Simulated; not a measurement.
# Br8Sn4, PBE: a self-consistent calculation at fixed positions

Program: an electronic-structure code (development build), plane waves with its own PAW datasets. The cell is a known structure type with other elements put in, then strained and with its atoms displaced. It was generated, and needn't be a real material.

## Input

Lengths are in Å, energies in eV and positions fractional. Keys for the starting density, mixing and convergence are left out.

```yaml
crystal:
  lattice:
    - [7.985641, 0.003378, -0.030261]
    - [0.003991, 9.420776, -0.03282]
    - [-0.017202, -0.015792, 4.556685]
  atoms:
    - { symbol: Br, position: [0.018391, 0.842491, 0.237287] }
    - { symbol: Br, position: [0.976099, 0.173056, 0.779157] }
    - { symbol: Br, position: [0.52703, 0.652859, 0.254733] }
    - { symbol: Br, position: [0.462804, 0.344173, 0.724797] }
    - { symbol: Br, position: [0.663009, 0.076667, 0.243665] }
    - { symbol: Br, position: [0.357381, 0.940155, 0.76255] }
    - { symbol: Br, position: [0.146001, 0.439178, 0.285843] }
    - { symbol: Br, position: [0.858256, 0.574507, 0.7532] }
    - { symbol: Sn, position: [0.215516, 0.067349, 0.210001] }
    - { symbol: Sn, position: [0.775062, 0.915984, 0.720961] }
    - { symbol: Sn, position: [0.73447, 0.433791, 0.257633] }
    - { symbol: Sn, position: [0.275413, 0.599808, 0.828302] }
kpoints:
  mp_grid: { grid: [3, 2, 4], shift: [0.0, 0.0, 0.5] }
magnetization:
  spin_polarized: false
scf:
  occupations: { method: fermi_dirac }
  lower_state_search: "off"
hamiltonian:
  pseudopotentials: { kind: paw }
  xc: pbe
basis:
  ecutwfc: 420
```

## Result

- Free energy: -46370.3609 eV per cell, -3864.1967 eV per atom (its zero depends on the PAW datasets)
- Energy extrapolated to zero smearing: -46370.3609 eV per cell
- Valence electrons: 112
- k-points at the start of the run: 12
- Spin: not polarised

Electrons near each atom are the smooth valence density's integral over a sphere (radii in Å: Br 1.40, Sn 1.40). The spheres may overlap, only waves up to 11 Å⁻¹ are summed, and the values aren't ionic charges.

| Atom | Electrons |
|---|---|
| Br 1 | 6.11 |
| Br 2 | 6.06 |
| Br 3 | 6.13 |
| Br 4 | 6.04 |
| Br 5 | 6.08 |
| Br 6 | 6.13 |
| Br 7 | 6.08 |
| Br 8 | 6.11 |
| Sn 9 | 12.06 |
| Sn 10 | 11.95 |
| Sn 11 | 12.01 |
| Sn 12 | 11.97 |

Long-wave Fourier components of the smooth valence density, as its integral over the cell times exp(-iG·r), in electrons:

| h k l | d, Å | Re | Im |
|---|---|---|---|
| 0 1 0 | 9.421 | -0.14 | 2.96 |
| 1 0 0 | 7.986 | 2.15 | 0.39 |
| 1 1 0 | 6.094 | 6.75 | -1.67 |
| 1 -1 0 | 6.089 | 5.56 | -0.48 |
| 0 2 0 | 4.710 | 27.5 | -1.80 |
| 0 0 1 | 4.556 | 5.13 | -1.09 |
| 0 1 -1 | 4.113 | 10.5 | -0.01 |
| 0 1 1 | 4.091 | -11.2 | 3.10 |
| 1 2 0 | 4.059 | -19.2 | 1.75 |
| 1 -2 0 | 4.056 | 19.7 | 0.50 |
| 2 0 0 | 3.993 | -26.2 | 1.28 |
| 1 0 -1 | 3.970 | 0.19 | -6.96 |
| 1 0 1 | 3.945 | 1.00 | -9.37 |
| 2 1 0 | 3.677 | -8.10 | -3.42 |

This state isn't known to be the ground state.
